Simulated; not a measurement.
# Nd3Sn4Li4, PBE: a self-consistent calculation at fixed positions

Program: an electronic-structure code (development build), plane waves with its own PAW datasets. The cell is a known structure type with other elements put in, then strained and with its atoms displaced. It was generated, and needn't be a real material.

## Input

Lengths are in Å, energies in eV and positions fractional. Keys for the starting density, mixing and convergence are left out.

```yaml
crystal:
  lattice:
    - [4.8e-05, 7.102288, -0.146872]
    - [4.657282, 3.1e-05, -0.003229]
    - [2.334025, 3.70936, -7.854411]
  atoms:
    - { symbol: Nd, position: [0.968047, 0.972447, 0.056424] }
    - { symbol: Nd, position: [0.42722, 0.88165, 0.240346] }
    - { symbol: Nd, position: [0.677045, 0.088228, 0.726752] }
    - { symbol: Sn, position: [0.730484, 0.463193, 0.973455] }
    - { symbol: Sn, position: [0.297293, 0.555374, 0.004989] }
    - { symbol: Sn, position: [0.198669, 0.1793, 0.51577] }
    - { symbol: Sn, position: [0.814764, 0.790395, 0.398197] }
    - { symbol: Li, position: [0.649436, 0.30485, 0.287159] }
    - { symbol: Li, position: [0.021903, 0.421466, 0.322167] }
    - { symbol: Li, position: [0.356502, 0.609515, 0.665612] }
    - { symbol: Li, position: [0.940156, 0.689891, 0.65719] }
kpoints:
  mp_grid: { grid: [3, 4, 3], shift: [0.0, 0.5, 0.5] }
magnetization:
  spin_polarized: false
scf:
  occupations: { method: fermi_dirac }
  lower_state_search: "off"
hamiltonian:
  pseudopotentials: { kind: paw }
  xc: pbe
basis:
  ecutwfc: 420
```

## Result

- Free energy: -46907.0404 eV per cell, -4264.2764 eV per atom (its zero depends on the PAW datasets)
- Energy extrapolated to zero smearing: -46906.1023 eV per cell
- Valence electrons: 110
- k-points at the start of the run: 18
- Spin: not polarised

Electrons near each atom are the smooth valence density's integral over a sphere (radii in Å: Nd 1.40, Sn 1.40, Li 1.40). The spheres may overlap, only waves up to 11 Å⁻¹ are summed, and the values aren't ionic charges.

| Atom | Electrons |
|---|---|
| Nd 1 | 11.68 |
| Nd 2 | 11.56 |
| Nd 3 | 11.51 |
| Sn 4 | 12.48 |
| Sn 5 | 12.36 |
| Sn 6 | 12.34 |
| Sn 7 | 12.50 |
| Li 8 | 2.98 |
| Li 9 | 3.18 |
| Li 10 | 2.57 |
| Li 11 | 3.05 |

Long-wave Fourier components of the smooth valence density, as its integral over the cell times exp(-iG·r), in electrons:

| h k l | d, Å | Re | Im |
|---|---|---|---|
| 0 0 1 | 7.774 | 8.14 | -9.54 |
| 1 0 1 | 6.559 | -9.80 | 1.89 |
| 1 0 0 | 6.359 | 1.46 | 8.29 |
| 0 1 1 | 4.463 | -3.11 | -0.23 |
| 0 1 0 | 4.460 | 5.94 | 5.38 |
| 1 0 2 | 4.270 | 5.31 | -10.9 |
| 1 0 -1 | 4.106 | 0.85 | 4.15 |
| 1 -1 0 | 3.894 | 8.19 | 3.97 |
| 1 1 1 | 3.894 | 19.3 | 6.95 |
| 0 0 2 | 3.887 | 16.5 | -0.10 |
| 2 0 1 | 3.549 | 15.6 | -4.37 |
| 1 1 2 | 3.515 | 8.35 | -15.2 |
| 1 -1 1 | 3.512 | -10.6 | -1.76 |
| 0 1 2 | 3.467 | -20.3 | -12.0 |

This state isn't known to be the ground state.
